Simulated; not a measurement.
# W2Te4, PBE: a self-consistent calculation at fixed positions

Program: an electronic-structure code (development build), plane waves with its own PAW datasets. The cell is a known structure type with other elements put in, at an estimated volume. It was generated, and needn't be a real material.

## Input

Lengths are in Å, energies in eV and positions fractional. Keys for the starting density, mixing and convergence are left out.

```yaml
crystal:
  lattice:
    - [3.486819, 0.0, 0.0]
    - [-1.74341, 3.019679, 0.0]
    - [0.0, 0.0, 13.768792]
  atoms:
    - { symbol: W, position: [0.33333, 0.66667, 0.25] }
    - { symbol: W, position: [0.66666, 0.33333, 0.75] }
    - { symbol: Te, position: [0.33333, 0.66667, 0.6211] }
    - { symbol: Te, position: [0.66666, 0.33333, 0.1211] }
    - { symbol: Te, position: [0.33333, 0.66667, 0.8789] }
    - { symbol: Te, position: [0.66667, 0.33334, 0.3789] }
kpoints:
  mp_grid: { grid: [6, 6, 2], shift: [0.0, 0.0, 0.5] }
magnetization:
  spin_polarized: false
scf:
  occupations: { method: fermi_dirac, width: 0.0152 }
  lower_state_search: "off"
hamiltonian:
  pseudopotentials: { kind: paw }
  xc: pbe
basis:
  ecutwfc: 420
```

## Result

- Free energy: -48689.5923 eV per cell, -8114.9320 eV per atom (its zero depends on the PAW datasets)
- Energy extrapolated to zero smearing: -48689.5923 eV per cell
- Valence electrons: 92
- k-points at the start of the run: 7
- Spin: not polarised

Electrons near each atom are the smooth valence density's integral over a sphere (radii in Å: W 1.40, Te 1.40). The spheres may overlap, only waves up to 11 Å⁻¹ are summed, and the values aren't ionic charges.

| Atom | Electrons |
|---|---|
| W 1 | 12.54 |
| W 2 | 12.54 |
| Te 3 | 14.31 |
| Te 4 | 14.31 |
| Te 5 | 14.31 |
| Te 6 | 14.31 |

Long-wave Fourier components of the smooth valence density, as its integral over the cell times exp(-iG·r), in electrons:

| h k l | d, Å | Re | Im |
|---|---|---|---|
| 0 0 2 | 6.884 | -21.7 | 0.00 |
| 0 0 4 | 3.442 | -24.7 | 0.00 |
| 0 1 0 | 3.020 | -26.3 | 0.00 |
| 1 0 0 | 3.020 | -26.3 | 0.00 |
| 1 -1 0 | 3.020 | -26.3 | 0.00 |
| 0 1 1 | 2.950 | -9.63 | 0.00 |
| 0 1 -1 | 2.950 | 9.63 | 0.00 |
| 1 -1 1 | 2.950 | -9.63 | 0.00 |
| 1 -1 -1 | 2.950 | 9.63 | 0.00 |
| 1 0 1 | 2.950 | 9.63 | 0.00 |
| 1 0 -1 | 2.950 | -9.63 | 0.00 |
| 0 1 2 | 2.765 | 5.69 | 0.00 |
| 0 1 -2 | 2.765 | 5.69 | 0.00 |
| 1 0 2 | 2.765 | 5.69 | 0.00 |

This state isn't known to be the ground state.
